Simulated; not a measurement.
# Ba2F2Hg2Bi2, a composed functional: a self-consistent calculation at fixed positions

Program: an electronic-structure code (development build), plane waves with its own PAW datasets. The cell is a known structure type with other elements put in, at an estimated volume. It was generated, and needn't be a real material.

## Input

Lengths are in Å, energies in eV and positions fractional. Keys for the starting density, mixing and convergence are left out.

```yaml
crystal:
  lattice:
    - [4.727989, 0.0, 0.0]
    - [0.0, 4.727989, 0.0]
    - [0.0, 0.0, 10.417064]
  atoms:
    - { symbol: Ba, position: [0.75, 0.75, 0.35079] }
    - { symbol: Ba, position: [0.25, 0.25, 0.64921] }
    - { symbol: F, position: [0.25, 0.75, 0.5] }
    - { symbol: F, position: [0.75, 0.25, 0.5] }
    - { symbol: Hg, position: [0.25, 0.75, 0.0] }
    - { symbol: Hg, position: [0.75, 0.25, 0.0] }
    - { symbol: Bi, position: [0.25, 0.25, 0.16604] }
    - { symbol: Bi, position: [0.75, 0.75, 0.83396] }
kpoints:
  mp_grid: { grid: [4, 4, 2], shift: [0.5, 0.5, 0.0] }
magnetization:
  spin_polarized: false
scf:
  occupations: { method: fermi_dirac }
  lower_state_search: "off"
hamiltonian:
  pseudopotentials: { kind: paw }
  xc: { exchange: r2scan, correlation: pbe }
basis:
  ecutwfc: 500
```

## Result

- Free energy: -66026.0526 eV per cell, -8253.2566 eV per atom (its zero depends on the PAW datasets)
- Energy extrapolated to zero smearing: -66026.0484 eV per cell
- Valence electrons: 104
- k-points at the start of the run: 6
- Spin: not polarised

Electrons near each atom are the smooth valence density's integral over a sphere (radii in Å: Ba 1.40, F 0.96, Hg 1.40, Bi 1.40). The spheres may overlap, only waves up to 11 Å⁻¹ are summed, and the values aren't ionic charges.

| Atom | Electrons |
|---|---|
| Ba 1 | 7.28 |
| Ba 2 | 7.28 |
| F 3 | 6.72 |
| F 4 | 6.72 |
| Hg 5 | 18.60 |
| Hg 6 | 18.60 |
| Bi 7 | 12.96 |
| Bi 8 | 12.96 |

Long-wave Fourier components of the smooth valence density, as its integral over the cell times exp(-iG·r), in electrons:

| h k l | d, Å | Re | Im |
|---|---|---|---|
| 0 0 1 | 10.417 | 28.2 | 0.00 |
| 0 0 2 | 5.208 | 31.2 | 0.00 |
| 0 1 1 | 4.305 | -9.75 | 0.00 |
| 0 1 -1 | 4.305 | 9.75 | 0.00 |
| 1 0 1 | 4.305 | -9.75 | 0.00 |
| 1 0 -1 | 4.305 | 9.75 | 0.00 |
| 0 1 2 | 3.501 | -24.3 | 0.00 |
| 0 1 -2 | 3.501 | 24.3 | 0.00 |
| 1 0 2 | 3.501 | -24.3 | 0.00 |
| 1 0 -2 | 3.501 | 24.3 | 0.00 |
| 0 0 3 | 3.472 | 5.76 | 0.00 |
| 1 1 0 | 3.343 | 13.2 | 0.00 |
| 1 -1 0 | 3.343 | -13.2 | 0.00 |
| 1 1 1 | 3.183 | 10.8 | 0.00 |

This state isn't known to be the ground state.
